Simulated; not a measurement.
# Sr2F2P2S4, r2SCAN: a self-consistent calculation at fixed positions

Program: an electronic-structure code (development build), plane waves with its own PAW datasets. The cell is a known structure type with other elements put in, then strained and with its atoms displaced. It was generated, and needn't be a real material.

## Input

Lengths are in Å, energies in eV and positions fractional. Keys for the starting density, mixing and convergence are left out.

```yaml
crystal:
  lattice:
    - [3.865672, -0.025768, 0.00143]
    - [-0.025768, 3.899208, -0.012268]
    - [0.004842, -0.041546, 13.129293]
  atoms:
    - { symbol: Sr, position: [0.20634, 0.172564, 0.087987] }
    - { symbol: Sr, position: [0.725734, 0.753781, 0.918529] }
    - { symbol: F, position: [0.689389, 0.250603, 0.982604] }
    - { symbol: F, position: [0.25204, 0.785144, 0.980515] }
    - { symbol: P, position: [0.320837, 0.209986, 0.629608] }
    - { symbol: P, position: [0.748866, 0.746155, 0.361328] }
    - { symbol: S, position: [0.205904, 0.229228, 0.390452] }
    - { symbol: S, position: [0.758095, 0.748154, 0.631634] }
    - { symbol: S, position: [0.246087, 0.278288, 0.795714] }
    - { symbol: S, position: [0.725024, 0.78576, 0.199852] }
kpoints:
  mp_grid: { grid: [5, 5, 2], shift: [0.0, 0.5, 0.0] }
magnetization:
  spin_polarized: false
scf:
  occupations: { method: fermi_dirac, width: 0.1194 }
  lower_state_search: "off"
hamiltonian:
  pseudopotentials: { kind: paw }
  xc: r2scan
basis:
  ecutwfc: 500
```

## Result

- Free energy: -13878.4828 eV per cell, -1387.8483 eV per atom (its zero depends on the PAW datasets)
- Energy extrapolated to zero smearing: -13878.4450 eV per cell
- Valence electrons: 68
- k-points at the start of the run: 26
- Spin: not polarised

Electrons near each atom are the smooth valence density's integral over a sphere (radii in Å: Sr 1.40, F 0.96, P 1.39, S 1.32). The spheres may overlap, only waves up to 11 Å⁻¹ are summed, and the values aren't ionic charges.

| Atom | Electrons |
|---|---|
| Sr 1 | 8.26 |
| Sr 2 | 8.56 |
| F 3 | 6.87 |
| F 4 | 6.92 |
| P 5 | 4.07 |
| P 6 | 4.12 |
| S 7 | 5.03 |
| S 8 | 5.07 |
| S 9 | 5.37 |
| S 10 | 5.49 |

Long-wave Fourier components of the smooth valence density, as its integral over the cell times exp(-iG·r), in electrons:

| h k l | d, Å | Re | Im |
|---|---|---|---|
| 0 0 1 | 13.129 | 18.8 | 1.78 |
| 0 0 2 | 6.564 | 12.0 | 2.49 |
| 0 0 3 | 4.376 | 14.5 | 3.43 |
| 0 1 0 | 3.899 | 5.48 | 0.66 |
| 1 0 0 | 3.865 | -2.04 | 0.11 |
| 0 1 -1 | 3.744 | 3.41 | 3.45 |
| 0 1 1 | 3.731 | 2.84 | -1.40 |
| 1 0 1 | 3.709 | -2.33 | -1.94 |
| 1 0 -1 | 3.707 | -1.82 | 2.24 |
| 0 1 -2 | 3.361 | 5.49 | 2.18 |
| 0 1 2 | 3.343 | -0.77 | -3.06 |
| 1 0 2 | 3.332 | -4.43 | -1.46 |
| 1 0 -2 | 3.330 | 1.57 | -0.17 |
| 0 0 4 | 3.282 | -2.16 | 6.86 |

This state isn't known to be the ground state.
